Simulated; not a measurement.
# As4Al2B4, r2SCAN: a self-consistent calculation at fixed positions

Program: an electronic-structure code (development build), plane waves with its own PAW datasets. The cell is a slab in vacuum. It was generated, and needn't be a real material.

## Input

Lengths are in Å, energies in eV and positions fractional. Keys for the starting density, mixing and convergence are left out.

```yaml
crystal:
  lattice:
    - [3.06764, 0.0, 0.0]
    - [-0.089095, -7.547998, 0.0]
    - [0.0, 0.0, 20.96802431]
  atoms:
    - { symbol: As, position: [0.952758, 0.777867, 0.41252248] }
    - { symbol: As, position: [0.925093, 0.008227, 0.5207663] }
    - { symbol: As, position: [0.967061, 0.396963, 0.41479877] }
    - { symbol: As, position: [0.963996, 0.632263, 0.53451792] }
    - { symbol: Al, position: [0.407044, 0.049219, 0.40537916] }
    - { symbol: Al, position: [0.388052, 0.324371, 0.52056208] }
    - { symbol: B, position: [0.4889, 0.811101, 0.48248135] }
    - { symbol: B, position: [0.509332, 0.090301, 0.59462084] }
    - { symbol: B, position: [0.525775, 0.549786, 0.43828993] }
    - { symbol: B, position: [0.441408, 0.824108, 0.55596356] }
kpoints:
  mp_grid: { grid: [6, 3, 1], shift: [0.5, 0.0, 0.0] }
magnetization:
  spin_polarized: false
scf:
  occupations: { method: fermi_dirac, width: 0.0523 }
  lower_state_search: "off"
hamiltonian:
  pseudopotentials: { kind: paw }
  xc: r2scan
efield:
  axis: 3
  dipole_correction: true
  amplitude: 0.248
basis:
  ecutwfc: 500
```

## Result

- Free energy: -21152.2829 eV per cell, -2115.2283 eV per atom (its zero depends on the PAW datasets)
- Energy extrapolated to zero smearing: -21152.2592 eV per cell
- Valence electrons: 78
- k-points at the start of the run: 9
- Spin: not polarised

Electrons near each atom are the smooth valence density's integral over a sphere (radii in Å: As 1.40, Al 1.40, B 1.15). The spheres may overlap, only waves up to 11 Å⁻¹ are summed, and the values aren't ionic charges.

| Atom | Electrons |
|---|---|
| As 1 | 14.49 |
| As 2 | 14.61 |
| As 3 | 14.51 |
| As 4 | 14.35 |
| Al 5 | 2.02 |
| Al 6 | 2.05 |
| B 7 | 3.49 |
| B 8 | 2.39 |
| B 9 | 3.11 |
| B 10 | 3.27 |

Long-wave Fourier components of the smooth valence density, as its integral over the cell times exp(-iG·r), in electrons:

| h k l | d, Å | Re | Im |
|---|---|---|---|
| 0 0 1 | 20.968 | -70.8 | -10.2 |
| 0 0 2 | 10.484 | 51.8 | 15.7 |
| 0 1 0 | 7.548 | -1.13 | 16.2 |
| 0 1 1 | 7.102 | 1.68 | -9.89 |
| 0 1 -1 | 7.102 | -0.69 | -20.5 |
| 0 0 3 | 6.989 | -27.7 | -13.7 |
| 0 1 2 | 6.126 | -0.05 | 3.32 |
| 0 1 -2 | 6.126 | 2.77 | 21.5 |
| 0 0 4 | 5.242 | 6.03 | 4.93 |
| 0 1 3 | 5.128 | -4.01 | 1.81 |
| 0 1 -3 | 5.128 | -4.37 | -18.7 |
| 0 1 4 | 4.306 | 9.71 | -4.47 |
| 0 1 -4 | 4.306 | 5.03 | 13.0 |
| 0 0 5 | 4.194 | 8.18 | 7.69 |

This state isn't known to be the ground state.
